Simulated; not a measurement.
# BaSi2O6, HSE06: a self-consistent calculation at fixed positions

Program: an electronic-structure code (development build), plane waves with its own PAW datasets. The cell is a known structure type with other elements put in, at an estimated volume. It was generated, and needn't be a real material.

## Input

Lengths are in Å, energies in eV and positions fractional. Keys for the starting density, mixing and convergence are left out.

```yaml
crystal:
  lattice:
    - [2.502363, 4.334218, 0.0]
    - [-2.502363, 4.334218, 0.0]
    - [0.0, 0.0, 5.435596]
  atoms:
    - { symbol: Ba, position: [0.0, 0.0, 0.0] }
    - { symbol: Si, position: [0.33333, 0.33334, 0.5] }
    - { symbol: Si, position: [0.66667, 0.66666, 0.5] }
    - { symbol: O, position: [0.3875, 0.6125, 0.3159] }
    - { symbol: O, position: [0.0, 0.3875, 0.3159] }
    - { symbol: O, position: [0.6125, 0.0, 0.3159] }
    - { symbol: O, position: [0.0, 0.6125, 0.6841] }
    - { symbol: O, position: [0.6125, 0.3875, 0.6841] }
    - { symbol: O, position: [0.3875, 0.0, 0.6841] }
kpoints:
  mp_grid: { grid: [3, 3, 2], shift: [0, 0, 0] }
magnetization:
  spin_polarized: false
scf:
  occupations: { method: fermi_dirac }
hamiltonian:
  pseudopotentials: { kind: paw }
  xc: hse06
basis:
  ecutwfc: 420
```

## Result

The hybrid ran on the mesh above. Its free energy and density were then corrected to a 4×4×4 mesh, by adding the change that a PBE run showed between the two meshes.

- Free energy: -10633.3432 eV per cell, -1181.4826 eV per atom (its zero depends on the PAW datasets)
- Valence electrons: 54
- k-points at the start of the run: 6
- Spin: not polarised

Electrons near each atom are the smooth valence density's integral over a sphere (radii in Å: Ba 1.40, Si 1.40, O 0.95). The spheres may overlap, only waves up to 11 Å⁻¹ are summed, and the values aren't ionic charges.

| Atom | Electrons |
|---|---|
| Ba 1 | 7.37 |
| Si 2 | 5.38 |
| Si 3 | 5.38 |
| O 4 | 5.73 |
| O 5 | 5.73 |
| O 6 | 5.73 |
| O 7 | 5.73 |
| O 8 | 5.73 |
| O 9 | 5.73 |

Long-wave Fourier components of the smooth valence density, as its integral over the cell times exp(-iG·r), in electrons:

| h k l | d, Å | Re | Im |
|---|---|---|---|
| 0 0 1 | 5.436 | -11.6 | 0.00 |
| 1 1 0 | 4.334 | -1.67 | 0.00 |
| 0 1 0 | 4.334 | -1.67 | 0.00 |
| 1 0 0 | 4.334 | -1.67 | 0.00 |
| 1 1 1 | 3.389 | 7.36 | 0.00 |
| 1 1 -1 | 3.389 | 7.36 | 0.00 |
| 0 1 1 | 3.389 | 7.36 | 0.00 |
| 0 1 -1 | 3.389 | 7.36 | 0.00 |
| 1 0 1 | 3.389 | 7.36 | 0.00 |
| 1 0 -1 | 3.389 | 7.36 | 0.00 |
| 0 0 2 | 2.718 | -13.0 | 0.00 |
| 1 2 0 | 2.502 | -7.50 | 0.00 |
| 2 1 0 | 2.502 | -7.50 | 0.00 |
| 1 -1 0 | 2.502 | -7.50 | 0.00 |

This state isn't known to be the ground state.
